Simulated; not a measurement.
# PLiS4Zn, LDA: a self-consistent calculation at fixed positions

Program: an electronic-structure code (development build), plane waves with its own PAW datasets. The cell is strained, with displaced atoms. It was generated, and needn't be a real material.

## Input

Lengths are in Å, energies in eV and positions fractional. Keys for the starting density, mixing and convergence are left out.

```yaml
crystal:
  lattice:
    - [-0.007154, 5.624802, 0.008786]
    - [5.63531, -0.007154, -0.002618]
    - [2.816111, 2.802, -4.370925]
  atoms:
    - { symbol: P, position: [0.733831, 0.253556, 0.469464] }
    - { symbol: Li, position: [0.527374, 0.510749, 0.971528] }
    - { symbol: S, position: [0.4161, 0.9506, 0.725972] }
    - { symbol: S, position: [0.103878, 0.146176, 0.232897] }
    - { symbol: S, position: [0.865961, 0.332741, 0.755591] }
    - { symbol: S, position: [0.649868, 0.575761, 0.255604] }
    - { symbol: Zn, position: [0.009213, 0.009054, 0.993943] }
kpoints:
  mp_grid: { grid: [4, 4, 4], shift: [0.0, 0.5, 0.5] }
magnetization:
  spin_polarized: false
scf:
  occupations: { method: fermi_dirac }
  lower_state_search: "off"
hamiltonian:
  pseudopotentials: { kind: paw }
  xc: lda
basis:
  ecutwfc: 420
```

## Result

- Free energy: -7655.1048 eV per cell, -1093.5864 eV per atom (its zero depends on the PAW datasets)
- Energy extrapolated to zero smearing: -7655.1048 eV per cell
- Valence electrons: 44
- k-points at the start of the run: 32
- Spin: not polarised

Electrons near each atom are the smooth valence density's integral over a sphere (radii in Å: P 1.39, Li 1.40, S 1.32, Zn 1.40). The spheres may overlap, only waves up to 11 Å⁻¹ are summed, and the values aren't ionic charges.

| Atom | Electrons |
|---|---|
| P 1 | 5.83 |
| Li 2 | 3.10 |
| S 3 | 5.78 |
| S 4 | 5.44 |
| S 5 | 5.38 |
| S 6 | 5.67 |
| Zn 7 | 11.87 |

Long-wave Fourier components of the smooth valence density, as the integral over the cell of the density times exp(-iG·r), in electrons:

| h k l | d, Å | Re | Im |
|---|---|---|---|
| 0 1 1 | 4.739 | 8.03 | 4.91 |
| 1 0 0 | 4.738 | 7.56 | 4.84 |
| 0 1 0 | 4.735 | 8.43 | -7.50 |
| 1 0 1 | 4.724 | 9.57 | -4.76 |
| 0 0 1 | 4.374 | 8.93 | 0.26 |
| 1 -1 0 | 3.986 | 8.67 | -1.31 |
| 1 1 1 | 3.976 | 8.41 | -3.45 |
| 1 -1 -1 | 2.950 | 12.7 | 9.01 |
| 1 1 0 | 2.944 | 11.1 | -10.5 |
| 1 -1 1 | 2.942 | 11.6 | -8.43 |
| 1 1 2 | 2.940 | 11.3 | 10.4 |
| 0 2 1 | 2.818 | 3.44 | -0.71 |
| 2 0 1 | 2.812 | 2.30 | 0.30 |
| 1 0 -1 | 2.592 | 6.53 | -0.30 |

This state isn't known to be the ground state.
